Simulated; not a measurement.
# S2In4Se8, r2SCAN: a self-consistent calculation at fixed positions

Program: an electronic-structure code (development build), plane waves with its own PAW datasets. The cell is a known structure type with other elements put in, then strained and with its atoms displaced. It was generated, and needn't be a real material.

## Input

Lengths are in Å, energies in eV and positions fractional. Keys for the starting density, mixing and convergence are left out.

```yaml
crystal:
  lattice:
    - [-0.165357, 5.491306, 5.540798]
    - [5.597116, -0.215252, 5.590693]
    - [5.49974, 5.443825, -0.117876]
  atoms:
    - { symbol: S, position: [0.000641, 0.99888, 0.996191] }
    - { symbol: S, position: [0.254513, 0.249532, 0.250676] }
    - { symbol: In, position: [0.618529, 0.631712, 0.624316] }
    - { symbol: In, position: [0.130418, 0.623106, 0.616135] }
    - { symbol: In, position: [0.617028, 0.640175, 0.120643] }
    - { symbol: In, position: [0.613134, 0.132177, 0.633112] }
    - { symbol: Se, position: [0.384464, 0.382286, 0.372042] }
    - { symbol: Se, position: [0.396661, 0.850509, 0.874727] }
    - { symbol: Se, position: [0.384953, 0.371857, 0.853009] }
    - { symbol: Se, position: [0.854605, 0.405742, 0.875902] }
    - { symbol: Se, position: [0.856558, 0.379555, 0.379772] }
    - { symbol: Se, position: [0.873231, 0.849671, 0.868848] }
    - { symbol: Se, position: [0.381747, 0.855939, 0.386834] }
    - { symbol: Se, position: [0.878798, 0.857795, 0.403624] }
kpoints:
  mp_grid: { grid: [3, 3, 3], shift: [0.0, 0.0, 0.0] }
magnetization:
  spin_polarized: false
scf:
  occupations: { method: fermi_dirac }
  lower_state_search: "off"
hamiltonian:
  pseudopotentials: { kind: paw }
  xc: r2scan
basis:
  ecutwfc: 500
```

## Result

- Free energy: -68086.1984 eV per cell, -4863.2999 eV per atom (its zero depends on the PAW datasets)
- Energy extrapolated to zero smearing: -68086.1323 eV per cell
- Valence electrons: 192
- k-points at the start of the run: 14
- Spin: not polarised

Electrons near each atom are the smooth valence density's integral over a sphere (radii in Å: S 1.32, In 1.40, Se 1.40). The spheres may overlap, only waves up to 11 Å⁻¹ are summed, and the values aren't ionic charges.

| Atom | Electrons |
|---|---|
| S 1 | 5.02 |
| S 2 | 5.10 |
| In 3 | 11.45 |
| In 4 | 11.43 |
| In 5 | 11.48 |
| In 6 | 11.37 |
| Se 7 | 15.03 |
| Se 8 | 15.06 |
| Se 9 | 15.05 |
| Se 10 | 15.00 |
| Se 11 | 14.98 |
| Se 12 | 15.01 |
| Se 13 | 15.05 |
| Se 14 | 15.02 |

Long-wave Fourier components of the smooth valence density, as its integral over the cell times exp(-iG·r), in electrons:

| h k l | d, Å | Re | Im |
|---|---|---|---|
| 0 1 0 | 6.617 | -18.6 | 19.5 |
| 1 0 0 | 6.538 | -18.0 | 14.8 |
| 0 0 1 | 6.465 | -15.2 | 15.7 |
| 1 1 1 | 6.285 | -16.7 | -16.9 |
| 0 1 1 | 5.626 | -2.60 | 0.07 |
| 1 1 0 | 5.622 | -0.39 | -0.19 |
| 1 0 1 | 5.569 | -2.98 | 0.47 |
| 1 -1 0 | 4.054 | 8.41 | -3.65 |
| 0 1 -1 | 4.018 | 8.03 | 0.66 |
| 1 0 -1 | 4.003 | 7.62 | 3.14 |
| 1 2 1 | 3.951 | 8.37 | 3.38 |
| 2 1 1 | 3.898 | 7.69 | -2.21 |
| 1 1 2 | 3.868 | 8.17 | -2.88 |
| 1 -1 -1 | 3.437 | 11.4 | 11.8 |

This state isn't known to be the ground state.
